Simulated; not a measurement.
# Na4Mg4Bi4, PBE: a self-consistent calculation at fixed positions

Program: an electronic-structure code (development build), plane waves with its own PAW datasets. The cell is disordered. It was generated, and needn't be a real material.

## Input

Lengths are in Å, energies in eV and positions fractional. Keys for the starting density, mixing and convergence are left out.

```yaml
crystal:
  lattice:
    - [7.888921, -0.008579, 0.318084]
    - [-1.605254, 6.4912, -0.790977]
    - [-0.191679, -0.458334, 5.782641]
  atoms:
    - { symbol: Na, position: [0.646797, 0.677151, 0.740944] }
    - { symbol: Na, position: [0.160875, 0.821328, 0.822391] }
    - { symbol: Na, position: [0.200977, 0.21837, 0.620042] }
    - { symbol: Na, position: [0.921428, 0.481882, 0.449906] }
    - { symbol: Mg, position: [0.452849, 0.289815, 0.252964] }
    - { symbol: Mg, position: [0.279612, 0.528408, 0.048135] }
    - { symbol: Mg, position: [0.065692, 0.164735, 0.140867] }
    - { symbol: Mg, position: [0.857548, 0.884716, 0.391983] }
    - { symbol: Bi, position: [0.913984, 0.441458, 0.941544] }
    - { symbol: Bi, position: [0.479976, 0.83991, 0.383012] }
    - { symbol: Bi, position: [0.583975, 0.224318, 0.69722] }
    - { symbol: Bi, position: [0.70179, 0.073591, 0.081236] }
kpoints:
  mp_grid: { grid: [3, 3, 3], shift: [0.0, 0.5, 0.0] }
magnetization:
  spin_polarized: false
scf:
  occupations: { method: fermi_dirac }
  lower_state_search: "off"
hamiltonian:
  pseudopotentials: { kind: paw }
  xc: pbe
basis:
  ecutwfc: 420
```

## Result

- Free energy: -63222.7107 eV per cell, -5268.5592 eV per atom (its zero depends on the PAW datasets)
- Energy extrapolated to zero smearing: -63222.6343 eV per cell
- Valence electrons: 136
- k-points at the start of the run: 14
- Spin: not polarised

Electrons near each atom are the smooth valence density's integral over a sphere (radii in Å: Na 1.40, Mg 1.40, Bi 1.40). The spheres may overlap, only waves up to 11 Å⁻¹ are summed, and the values aren't ionic charges.

| Atom | Electrons |
|---|---|
| Na 1 | 8.42 |
| Na 2 | 8.34 |
| Na 3 | 8.40 |
| Na 4 | 8.44 |
| Mg 5 | 8.97 |
| Mg 6 | 9.04 |
| Mg 7 | 9.10 |
| Mg 8 | 8.95 |
| Bi 9 | 13.10 |
| Bi 10 | 13.06 |
| Bi 11 | 13.05 |
| Bi 12 | 13.14 |

Long-wave Fourier components of the smooth valence density, as the integral over the cell of the density times exp(-iG·r), in electrons:

| h k l | d, Å | Re | Im |
|---|---|---|---|
| 1 0 0 | 7.651 | -4.27 | 12.0 |
| 0 1 0 | 6.412 | 2.03 | -15.3 |
| 0 0 1 | 5.699 | 5.63 | -3.81 |
| 1 -1 0 | 5.649 | -11.5 | 7.29 |
| 0 1 -1 | 4.727 | -6.23 | 0.79 |
| 1 0 -1 | 4.660 | 11.6 | -3.60 |
| 1 0 1 | 4.486 | 9.92 | -1.39 |
| 1 1 0 | 4.407 | -11.3 | 4.45 |
| 1 -1 1 | 4.319 | 8.54 | 5.20 |
| 0 1 1 | 3.908 | -10.3 | -18.3 |
| 2 0 0 | 3.825 | 6.82 | -5.50 |
| 1 1 -1 | 3.777 | 6.08 | 5.04 |
| 1 -1 -1 | 3.762 | -30.1 | 15.0 |
| 2 -1 0 | 3.713 | 3.02 | -13.3 |

This state isn't known to be the ground state.
